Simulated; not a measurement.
# Co2SmB2, PBE: a self-consistent calculation at fixed positions

Program: an electronic-structure code (development build), plane waves with its own PAW datasets. The cell matches entry 1511006 of the Crystallography Open Database, at 1.005 times its volume per atom.

## Input

Lengths are in Å, energies in eV and positions fractional. Keys for the starting density, mixing and convergence are left out.

```yaml
crystal:
  lattice:
    - [-1.78472079, 1.78472079, 4.82370508]
    - [1.78472079, -1.78472079, 4.82370508]
    - [1.78472079, 1.78472079, -4.82370508]
  atoms:
    - { symbol: Co, position: [0.75, 0.25, 0.5] }
    - { symbol: Co, position: [0.25, 0.75, 0.5] }
    - { symbol: Sm, position: [0.0, 0.0, 0.0] }
    - { symbol: B, position: [0.375, 0.375, 0.0] }
    - { symbol: B, position: [0.625, 0.625, 0.0] }
kpoints:
  mp_grid: { grid: [5, 5, 7], shift: [0.0, 0.0, 0.5] }
magnetization:
  spin_polarized: true
scf:
  occupations: { method: fermi_dirac }
hamiltonian:
  pseudopotentials: { kind: paw }
  xc: pbe
basis:
  ecutwfc: 420
```

## Result

- Free energy: -18810.1095 eV per cell, -3762.0219 eV per atom (its zero depends on the PAW datasets)
- Energy extrapolated to zero smearing: -18809.9606 eV per cell
- Valence electrons: 56
- k-points at the start of the run: 54
- Spin: collinear
- Total spin moment of the cell: about 5.3 μB

Electrons near each atom are the smooth valence density's integral over a sphere (radii in Å: Co 1.39, Sm 1.40, B 1.15). The spheres may overlap, only waves up to 11 Å⁻¹ are summed, and the values aren't ionic charges. The spin moments are the program's own, from other spheres that don't overlap.

| Atom | Electrons | Spin moment, μB |
|---|---|---|
| Co 1 | 17.15 | -0.11 |
| Co 2 | 17.15 | -0.11 |
| Sm 3 | 13.85 | 5.29 |
| B 4 | 2.76 | 0.00 |
| B 5 | 2.76 | 0.00 |

Long-wave Fourier components of the smooth valence density, as its integral over the cell times exp(-iG·r), in electrons:

| h k l | d, Å | Re | Im |
|---|---|---|---|
| 1 1 -1 | 4.824 | -17.8 | 0.00 |
| 0 1 0 | 3.348 | 7.36 | 0.00 |
| 0 1 -1 | 3.348 | 7.36 | 0.00 |
| 1 0 0 | 3.348 | 7.36 | 0.00 |
| 1 0 -1 | 3.348 | 7.36 | 0.00 |
| 0 0 1 | 2.524 | -13.6 | 0.00 |
| 1 -1 0 | 2.524 | -13.6 | 0.00 |
| 2 2 -2 | 2.412 | 27.0 | 0.00 |
| 1 2 -2 | 2.389 | 7.91 | 0.00 |
| 1 2 -1 | 2.389 | 7.91 | 0.00 |
| 2 1 -2 | 2.389 | 7.91 | 0.00 |
| 2 1 -1 | 2.389 | 7.91 | 0.00 |
| 0 2 -1 | 2.236 | 27.0 | 0.00 |
| 1 1 0 | 2.236 | 27.0 | 0.00 |

This state isn't known to be the ground state. An open f shell has many self-consistent states, and a run often ends in a higher one.
